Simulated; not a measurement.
# Ir4Sb8, PBE: a self-consistent calculation at fixed positions

Program: an electronic-structure code (development build), plane waves with its own PAW datasets. The cell is a known structure type with other elements put in, then strained and with its atoms displaced. It was generated, and needn't be a real material.

## Input

Lengths are in Å, energies in eV and positions fractional. Keys for the starting density, mixing and convergence are left out.

```yaml
crystal:
  lattice:
    - [6.51139, 0.132123, -0.068661]
    - [0.132489, 6.671289, 0.157423]
    - [-2.672953, 0.093835, 6.007944]
  atoms:
    - { symbol: Ir, position: [0.274186, 0.990741, 0.294089] }
    - { symbol: Ir, position: [0.679416, 0.492139, 0.178796] }
    - { symbol: Ir, position: [0.712172, 0.98338, 0.701759] }
    - { symbol: Ir, position: [0.276122, 0.482746, 0.804602] }
    - { symbol: Sb, position: [0.352284, 0.361642, 0.182072] }
    - { symbol: Sb, position: [0.642204, 0.875231, 0.302888] }
    - { symbol: Sb, position: [0.655928, 0.647414, 0.807345] }
    - { symbol: Sb, position: [0.360573, 0.138242, 0.696608] }
    - { symbol: Sb, position: [0.109141, 0.617777, 0.361263] }
    - { symbol: Sb, position: [0.837805, 0.133114, 0.131726] }
    - { symbol: Sb, position: [0.878261, 0.376395, 0.656769] }
    - { symbol: Sb, position: [0.138637, 0.861119, 0.860012] }
kpoints:
  mp_grid: { grid: [3, 3, 3], shift: [0.0, 0.0, 0.5] }
magnetization:
  spin_polarized: false
scf:
  occupations: { method: fermi_dirac }
  lower_state_search: "off"
hamiltonian:
  pseudopotentials: { kind: paw }
  xc: pbe
basis:
  ecutwfc: 420
```

## Result

- Free energy: -99618.3875 eV per cell, -8301.5323 eV per atom (its zero depends on the PAW datasets)
- Energy extrapolated to zero smearing: -99618.3680 eV per cell
- Valence electrons: 188
- k-points at the start of the run: 14
- Spin: not polarised

Electrons near each atom are the smooth valence density's integral over a sphere (radii in Å: Ir 1.40, Sb 1.40). The spheres may overlap, only waves up to 11 Å⁻¹ are summed, and the values aren't ionic charges.

| Atom | Electrons |
|---|---|
| Ir 1 | 16.10 |
| Ir 2 | 16.30 |
| Ir 3 | 16.30 |
| Ir 4 | 16.36 |
| Sb 5 | 13.55 |
| Sb 6 | 13.40 |
| Sb 7 | 13.41 |
| Sb 8 | 13.39 |
| Sb 9 | 13.14 |
| Sb 10 | 13.23 |
| Sb 11 | 13.22 |
| Sb 12 | 13.20 |

Long-wave Fourier components of the smooth valence density, as the integral over the cell of the density times exp(-iG·r), in electrons:

| h k l | d, Å | Re | Im |
|---|---|---|---|
| 0 1 0 | 6.661 | -0.40 | -0.24 |
| 0 0 1 | 5.974 | 5.83 | 2.06 |
| 1 0 0 | 5.914 | -11.4 | 0.85 |
| 1 0 -1 | 5.506 | -3.26 | -2.39 |
| 0 1 1 | 4.559 | -9.38 | -3.58 |
| 1 1 0 | 4.552 | -7.12 | 4.36 |
| 0 1 -1 | 4.343 | -7.43 | -0.92 |
| 1 -1 0 | 4.303 | 2.08 | 0.08 |
| 1 1 -1 | 4.260 | 31.4 | 7.71 |
| 1 -1 -1 | 4.228 | 31.0 | -1.53 |
| 1 0 1 | 3.530 | -3.51 | 4.27 |
| 0 2 0 | 3.331 | 35.9 | 7.41 |
| 1 0 -2 | 3.272 | -13.7 | -5.25 |
| 2 0 -1 | 3.242 | -1.57 | 1.85 |

This state isn't known to be the ground state.
